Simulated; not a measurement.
# Br8Pd2Ni4, PBE: a self-consistent calculation at fixed positions

Program: an electronic-structure code (development build), plane waves with its own PAW datasets. The cell is a known structure type with other elements put in, at an estimated volume. It was generated, and needn't be a real material.

## Input

Lengths are in Å, energies in eV and positions fractional. Keys for the starting density, mixing and convergence are left out.

```yaml
crystal:
  lattice:
    - [5.113184, 4.080714, 0.0]
    - [5.113184, -4.080714, 0.0]
    - [0.0, 0.0, -8.188799]
  atoms:
    - { symbol: Br, position: [0.7716, 0.7716, 0.0] }
    - { symbol: Br, position: [0.7284, 0.7284, 0.5] }
    - { symbol: Br, position: [0.2284, 0.2284, 0.0] }
    - { symbol: Br, position: [0.2716, 0.2716, 0.5] }
    - { symbol: Pd, position: [0.0, 0.0, 0.0] }
    - { symbol: Pd, position: [0.5, 0.5, 0.5] }
    - { symbol: Ni, position: [0.9777, 0.5223, 0.75] }
    - { symbol: Ni, position: [0.5223, 0.9777, 0.25] }
    - { symbol: Ni, position: [0.0223, 0.4777, 0.25] }
    - { symbol: Ni, position: [0.4777, 0.0223, 0.75] }
    - { symbol: Br, position: [0.815, 0.185, 0.794] }
    - { symbol: Br, position: [0.685, 0.315, 0.294] }
    - { symbol: Br, position: [0.185, 0.815, 0.206] }
    - { symbol: Br, position: [0.315, 0.685, 0.706] }
kpoints:
  mp_grid: { grid: [3, 3, 3], shift: [0.0, 0.0, 0.0] }
magnetization:
  spin_polarized: false
scf:
  occupations: { method: fermi_dirac, width: 0.0795 }
  lower_state_search: "off"
hamiltonian:
  pseudopotentials: { kind: paw }
  xc: pbe
basis:
  ecutwfc: 420
```

## Result

- Free energy: -59567.4604 eV per cell, -4254.8186 eV per atom (its zero depends on the PAW datasets)
- Energy extrapolated to zero smearing: -59567.2758 eV per cell
- Valence electrons: 164
- k-points at the start of the run: 8
- Spin: not polarised

Electrons near each atom are the smooth valence density's integral over a sphere (radii in Å: Br 1.40, Pd 1.40, Ni 1.38). The spheres may overlap, only waves up to 11 Å⁻¹ are summed, and the values aren't ionic charges.

| Atom | Electrons |
|---|---|
| Br 1 | 6.14 |
| Br 2 | 6.14 |
| Br 3 | 6.14 |
| Br 4 | 6.14 |
| Pd 5 | 17.80 |
| Pd 6 | 17.80 |
| Ni 7 | 17.01 |
| Ni 8 | 17.01 |
| Ni 9 | 17.01 |
| Ni 10 | 17.01 |
| Br 11 | 6.24 |
| Br 12 | 6.24 |
| Br 13 | 6.24 |
| Br 14 | 6.24 |

Long-wave Fourier components of the smooth valence density, as its integral over the cell times exp(-iG·r), in electrons:

| h k l | d, Å | Re | Im |
|---|---|---|---|
| 1 1 0 | 5.113 | -32.9 | 0.00 |
| 0 1 1 | 5.032 | 35.2 | 0.00 |
| 0 1 -1 | 5.032 | 35.2 | 0.00 |
| 1 0 1 | 5.032 | 35.2 | 0.00 |
| 1 0 -1 | 5.032 | 35.2 | 0.00 |
| 0 0 2 | 4.094 | -30.5 | 0.00 |
| 1 -1 0 | 4.081 | -25.3 | 0.00 |
| 1 -1 1 | 3.652 | 5.63 | 0.00 |
| 1 -1 -1 | 3.652 | -5.63 | 0.00 |
| 0 1 2 | 3.446 | 6.79 | 0.00 |
| 0 1 -2 | 3.446 | -6.79 | 0.00 |
| 1 0 2 | 3.446 | -6.79 | 0.00 |
| 1 0 -2 | 3.446 | 6.79 | 0.00 |
| 1 1 2 | 3.196 | 57.5 | 0.00 |

This state isn't known to be the ground state.
